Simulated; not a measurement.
# Pd2InDy, r2SCAN +U: a self-consistent calculation at fixed positions

Program: an electronic-structure code (development build), plane waves with its own PAW datasets. The cell matches entry 1524285 of the Crystallography Open Database, at 1.001 times its volume per atom.

## Input

Lengths are in Å, energies in eV and positions fractional. Keys for the starting density, mixing and convergence are left out.

```yaml
crystal:
  lattice:
    - [0.0, 3.3610285, 3.3610285]
    - [3.3610285, 0.0, 3.3610285]
    - [3.3610285, 3.3610285, 0.0]
  atoms:
    - { symbol: Pd, position: [0.25, 0.25, 0.25], spin: 1.0 }
    - { symbol: Pd, position: [0.75, 0.75, 0.75], spin: 1.0 }
    - { symbol: In, position: [0.0, 0.0, 0.0] }
    - { symbol: Dy, position: [0.5, 0.5, 0.5], spin: 5.0 }
kpoints:
  mp_grid: { grid: [5, 5, 5], shift: [0.0, 0.0, 0.0] }
magnetization:
  spin_polarized: true
scf:
  occupations: { method: fermi_dirac }
hamiltonian:
  pseudopotentials: { kind: paw }
  xc: r2scan
  hubbard:
    projectors: all-electron-ortho-atomic
    sites:
      - { species: Dy, l: f, u: 7.3, j: 0.91 }
      - { species: Pd, l: d, u: 2.59, j: 0.44 }
basis:
  ecutwfc: 500
```

## Result

- Free energy: -30203.7844 eV per cell, -7550.9461 eV per atom (its zero depends on the PAW datasets)
- Energy extrapolated to zero smearing: -30203.7481 eV per cell
- Valence electrons: 69
- k-points at the start of the run: 63 (the crystal's symmetry wasn't imposed)
- Spin: collinear
- Total spin moment of the cell: about 5.3 μB

Electrons near each atom are the smooth valence density's integral over a sphere (radii in Å: Pd 1.40, In 1.40, Dy 1.40). The spheres may overlap, only waves up to 11 Å⁻¹ are summed, and the values aren't ionic charges. The spin moments are the program's own, from other spheres that don't overlap.

| Atom | Electrons | Spin moment, μB |
|---|---|---|
| Pd 1 | 17.42 | 0.00 |
| Pd 2 | 17.42 | 0.00 |
| In 3 | 11.54 | 0.02 |
| Dy 4 | 17.75 | 5.10 |

Long-wave Fourier components of the smooth valence density, as the integral over the cell of the density times exp(-iG·r), in electrons:

| h k l | d, Å | Re | Im |
|---|---|---|---|
| 0 0 1 | 3.881 | -5.44 | 0.00 |
| 0 1 0 | 3.881 | -5.44 | 0.00 |
| 1 0 0 | 3.881 | -5.44 | 0.00 |
| 1 1 1 | 3.881 | -5.44 | 0.00 |
| 0 1 1 | 3.361 | -3.72 | 0.00 |
| 1 0 1 | 3.361 | -3.73 | 0.00 |
| 1 1 0 | 3.361 | -3.73 | 0.00 |
| 0 1 -1 | 2.377 | 34.8 | 0.00 |
| 1 0 -1 | 2.377 | 34.8 | 0.00 |
| 1 1 2 | 2.377 | 34.8 | 0.00 |
| 1 2 1 | 2.377 | 34.8 | 0.00 |
| 1 -1 0 | 2.377 | 34.8 | 0.00 |
| 2 1 1 | 2.377 | 34.8 | 0.00 |
| 0 1 2 | 2.027 | -3.84 | 0.00 |

This state isn't known to be the ground state. An open f shell has many self-consistent states, and a run often ends in a higher one.
